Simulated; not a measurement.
# Pd3LuB, LDA with spin-orbit coupling: a self-consistent calculation at fixed positions

Program: an electronic-structure code (development build), plane waves with its own PAW datasets. The cell matches entry 1511229 of the Crystallography Open Database, at 1.018 times its volume per atom.

## Input

Lengths are in Å, energies in eV and positions fractional. Keys for the starting density, mixing and convergence are left out.

```yaml
crystal:
  lattice:
    - [4.113854, 0.0, 0.0]
    - [0.0, 4.113854, 0.0]
    - [0.0, 0.0, 4.113854]
  atoms:
    - { symbol: Pd, position: [0.0, 0.5, 0.5] }
    - { symbol: Pd, position: [0.5, 0.0, 0.5] }
    - { symbol: Pd, position: [0.5, 0.5, 0.0] }
    - { symbol: Lu, position: [0.0, 0.0, 0.0] }
    - { symbol: B, position: [0.5, 0.5, 0.5] }
kpoints:
  mp_grid: { grid: [5, 5, 5], shift: [0.0, 0.0, 0.0] }
magnetization:
  noncollinear: true
  spin_orbit: true
scf:
  occupations: { method: gaussian, width: 0.0146 }
hamiltonian:
  pseudopotentials: { kind: paw_fr }
  xc: lda
basis:
  ecutwfc: 420
```

## Result

- Free energy: -35201.9125 eV per cell, -7040.3825 eV per atom (its zero depends on the PAW datasets)
- Energy extrapolated to zero smearing: -35201.9117 eV per cell
- Valence electrons: 82
- k-points at the start of the run: 10
- Spin: spinor wavefunctions, with every site's spin moment under 0.01 μB

Electrons near each atom are the smooth valence density's integral over a sphere (radii in Å: Pd 1.40, Lu 1.40, B 1.15). The spheres may overlap, only waves up to 11 Å⁻¹ are summed, and the values aren't ionic charges.

| Atom | Electrons |
|---|---|
| Pd 1 | 17.73 |
| Pd 2 | 17.73 |
| Pd 3 | 17.73 |
| Lu 4 | 22.98 |
| B 5 | 3.51 |

Long-wave Fourier components of the smooth valence density, as its integral over the cell times exp(-iG·r), in electrons:

| h k l | d, Å | Re | Im |
|---|---|---|---|
| 0 0 1 | 4.114 | 3.89 | 0.00 |
| 0 1 0 | 4.114 | 3.89 | 0.00 |
| 1 0 0 | 4.114 | 3.89 | 0.00 |
| 0 1 1 | 2.909 | 6.77 | 0.00 |
| 0 1 -1 | 2.909 | 6.77 | 0.00 |
| 1 0 1 | 2.909 | 6.77 | 0.00 |
| 1 0 -1 | 2.909 | 6.77 | 0.00 |
| 1 1 0 | 2.909 | 6.77 | 0.00 |
| 1 -1 0 | 2.909 | 6.77 | 0.00 |
| 1 1 1 | 2.375 | 41.5 | 0.00 |
| 1 1 -1 | 2.375 | 41.5 | 0.00 |
| 1 -1 1 | 2.375 | 41.5 | 0.00 |
| 1 -1 -1 | 2.375 | 41.5 | 0.00 |
| 0 0 2 | 2.057 | 36.4 | 0.00 |

This state isn't known to be the ground state.
